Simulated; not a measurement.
# SrSi6, r2SCAN: a self-consistent calculation at fixed positions

Program: an electronic-structure code (development build), plane waves with its own PAW datasets. The cell is a known structure type with other elements put in, at an estimated volume. It was generated, and needn't be a real material.

## Input

Lengths are in Å, energies in eV and positions fractional. Keys for the starting density, mixing and convergence are left out.

```yaml
crystal:
  lattice:
    - [5.172161, 0.0, 0.0]
    - [0.0, 5.172161, 0.0]
    - [0.0, 0.0, 5.172161]
  atoms:
    - { symbol: Sr, position: [0.0, 0.0, 0.0] }
    - { symbol: Si, position: [0.5, 0.5, 0.207] }
    - { symbol: Si, position: [0.5, 0.5, 0.793] }
    - { symbol: Si, position: [0.207, 0.5, 0.5] }
    - { symbol: Si, position: [0.793, 0.5, 0.5] }
    - { symbol: Si, position: [0.5, 0.207, 0.5] }
    - { symbol: Si, position: [0.5, 0.793, 0.5] }
kpoints:
  mp_grid: { grid: [4, 4, 4], shift: [0.5, 0.5, 0.5] }
magnetization:
  spin_polarized: false
scf:
  occupations: { method: fermi_dirac }
  lower_state_search: "off"
hamiltonian:
  pseudopotentials: { kind: paw }
  xc: r2scan
basis:
  ecutwfc: 500
```

## Result

- Free energy: -7380.4076 eV per cell, -1054.3439 eV per atom (its zero depends on the PAW datasets)
- Energy extrapolated to zero smearing: -7380.3474 eV per cell
- Valence electrons: 34
- k-points at the start of the run: 4
- Spin: not polarised

Electrons near each atom are the smooth valence density's integral over a sphere (radii in Å: Sr 1.40, Si 1.40). The spheres may overlap, only waves up to 11 Å⁻¹ are summed, and the values aren't ionic charges.

| Atom | Electrons |
|---|---|
| Sr 1 | 7.92 |
| Si 2 | 4.52 |
| Si 3 | 4.52 |
| Si 4 | 4.52 |
| Si 5 | 4.52 |
| Si 6 | 4.52 |
| Si 7 | 4.52 |

Long-wave Fourier components of the smooth valence density, as its integral over the cell times exp(-iG·r), in electrons:

| h k l | d, Å | Re | Im |
|---|---|---|---|
| 0 0 1 | 5.172 | -2.06 | 0.00 |
| 0 1 0 | 5.172 | -2.06 | 0.00 |
| 1 0 0 | 5.172 | -2.06 | 0.00 |
| 0 1 1 | 3.657 | 7.20 | 0.00 |
| 0 1 -1 | 3.657 | 7.20 | 0.00 |
| 1 0 1 | 3.657 | 7.20 | 0.00 |
| 1 0 -1 | 3.657 | 7.20 | 0.00 |
| 1 1 0 | 3.657 | 7.20 | 0.00 |
| 1 -1 0 | 3.657 | 7.20 | 0.00 |
| 1 1 1 | 2.986 | 6.08 | 0.00 |
| 1 1 -1 | 2.986 | 6.08 | 0.00 |
| 1 -1 1 | 2.986 | 6.08 | 0.00 |
| 1 -1 -1 | 2.986 | 6.08 | 0.00 |
| 0 0 2 | 2.586 | 5.49 | 0.00 |

This state isn't known to be the ground state.
